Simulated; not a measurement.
# CuZr2Sb3, a composed functional: a self-consistent calculation at fixed positions

Program: an electronic-structure code (development build), plane waves with its own PAW datasets. The cell is strained, with displaced atoms. It was generated, and needn't be a real material.

## Input

Lengths are in Å, energies in eV and positions fractional. Keys for the starting density, mixing and convergence are left out.

```yaml
crystal:
  lattice:
    - [3.991231, 0.026829, 0.078515]
    - [0.026829, 3.813281, 0.068888]
    - [0.173296, 0.152047, 8.562047]
  atoms:
    - { symbol: Cu, position: [0.955767, 0.932824, 0.02063] }
    - { symbol: Zr, position: [0.058946, 0.492988, 0.745408] }
    - { symbol: Zr, position: [0.49884, 0.935739, 0.298692] }
    - { symbol: Sb, position: [0.447047, 0.381716, 0.003293] }
    - { symbol: Sb, position: [0.014849, 0.501397, 0.382577] }
    - { symbol: Sb, position: [0.491199, 0.004696, 0.582045] }
kpoints:
  mp_grid: { grid: [5, 5, 2], shift: [0.5, 0.0, 0.0] }
magnetization:
  spin_polarized: false
scf:
  occupations: { method: fermi_dirac }
  lower_state_search: "off"
hamiltonian:
  pseudopotentials: { kind: paw }
  xc: { exchange: { pbe: 0.37, rpw86: 0.63 }, correlation: vwn5 }
basis:
  ecutwfc: 420
```

## Result

- Free energy: -34905.7976 eV per cell, -5817.6329 eV per atom (its zero depends on the PAW datasets)
- Energy extrapolated to zero smearing: -34905.7374 eV per cell
- Valence electrons: 88
- k-points at the start of the run: 26
- Spin: not polarised

Electrons near each atom are the smooth valence density's integral over a sphere (radii in Å: Cu 1.40, Zr 1.40, Sb 1.40). The spheres may overlap, only waves up to 11 Å⁻¹ are summed, and the values aren't ionic charges.

| Atom | Electrons |
|---|---|
| Cu 1 | 18.54 |
| Zr 2 | 10.04 |
| Zr 3 | 10.41 |
| Sb 4 | 13.31 |
| Sb 5 | 13.46 |
| Sb 6 | 13.50 |

Long-wave Fourier components of the smooth valence density, as its integral over the cell times exp(-iG·r), in electrons:

| h k l | d, Å | Re | Im |
|---|---|---|---|
| 0 0 1 | 8.553 | 6.09 | -4.66 |
| 0 0 2 | 4.277 | 19.2 | 1.16 |
| 1 0 0 | 3.989 | 4.62 | -3.64 |
| 0 1 0 | 3.811 | 6.26 | 1.79 |
| 1 0 1 | 3.671 | 11.5 | 2.14 |
| 1 0 -1 | 3.561 | 6.00 | 2.45 |
| 0 1 1 | 3.528 | 7.42 | -4.25 |
| 0 1 -1 | 3.436 | -0.15 | 1.88 |
| 1 0 2 | 2.976 | 2.04 | 12.3 |
| 0 1 2 | 2.897 | 10.9 | -17.7 |
| 1 0 -2 | 2.861 | -0.18 | -6.35 |
| 0 0 3 | 2.851 | 31.7 | -6.42 |
| 0 1 -2 | 2.796 | 11.5 | 13.7 |
| 1 1 0 | 2.773 | -12.0 | 16.6 |

This state isn't known to be the ground state.
